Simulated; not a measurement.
# Mn2Si2Nd, PBE: a self-consistent calculation at fixed positions

Program: an electronic-structure code (development build), plane waves with its own PAW datasets. The cell is a known structure type with other elements put in, then strained and with its atoms displaced. It was generated, and needn't be a real material.

## Input

Lengths are in Å, energies in eV and positions fractional. Keys for the starting density, mixing and convergence are left out.

```yaml
crystal:
  lattice:
    - [-0.011992, 4.041506, 0.009149]
    - [4.048954, -0.011992, 0.003684]
    - [2.01373, 2.002958, -5.180574]
  atoms:
    - { symbol: Mn, position: [0.720059, 0.195305, 0.523716] }
    - { symbol: Mn, position: [0.29072, 0.780065, 0.474541] }
    - { symbol: Si, position: [0.352752, 0.434305, 0.22739] }
    - { symbol: Si, position: [0.615428, 0.657484, 0.712436] }
    - { symbol: Nd, position: [0.954892, 0.988437, 0.008753] }
kpoints:
  mp_grid: { grid: [5, 5, 4], shift: [0.5, 0.5, 0.5] }
magnetization:
  spin_polarized: false
scf:
  occupations: { method: fermi_dirac }
  lower_state_search: "off"
hamiltonian:
  pseudopotentials: { kind: paw }
  xc: pbe
basis:
  ecutwfc: 420
```

## Result

- Free energy: -16400.0445 eV per cell, -3280.0089 eV per atom (its zero depends on the PAW datasets)
- Energy extrapolated to zero smearing: -16399.7212 eV per cell
- Valence electrons: 52
- k-points at the start of the run: 50
- Spin: not polarised

Electrons near each atom are the smooth valence density's integral over a sphere (radii in Å: Mn 1.40, Si 1.40, Nd 1.40). The spheres may overlap, only waves up to 11 Å⁻¹ are summed, and the values aren't ionic charges.

| Atom | Electrons |
|---|---|
| Mn 1 | 14.85 |
| Mn 2 | 14.85 |
| Si 3 | 3.56 |
| Si 4 | 4.02 |
| Nd 5 | 11.53 |

Long-wave Fourier components of the smooth valence density, as its integral over the cell times exp(-iG·r), in electrons:

| h k l | d, Å | Re | Im |
|---|---|---|---|
| 0 0 1 | 5.187 | -15.8 | -0.77 |
| 0 1 0 | 3.774 | 12.0 | 1.94 |
| 1 0 0 | 3.772 | 0.34 | 2.31 |
| 0 1 1 | 3.769 | 3.57 | 0.16 |
| 1 0 1 | 3.760 | 7.29 | 1.11 |
| 1 -1 0 | 2.869 | -12.4 | 4.37 |
| 1 1 1 | 2.852 | -11.4 | 0.85 |
| 1 0 -1 | 2.633 | 13.2 | 1.43 |
| 0 1 -1 | 2.632 | -1.60 | -0.39 |
| 0 1 2 | 2.627 | 5.75 | -0.20 |
| 1 0 2 | 2.622 | 7.84 | 1.41 |
| 0 0 2 | 2.594 | 21.8 | -0.96 |
| 1 -1 -1 | 2.513 | 22.8 | -0.94 |
| 1 -1 1 | 2.508 | 22.8 | -1.16 |

This state isn't known to be the ground state.
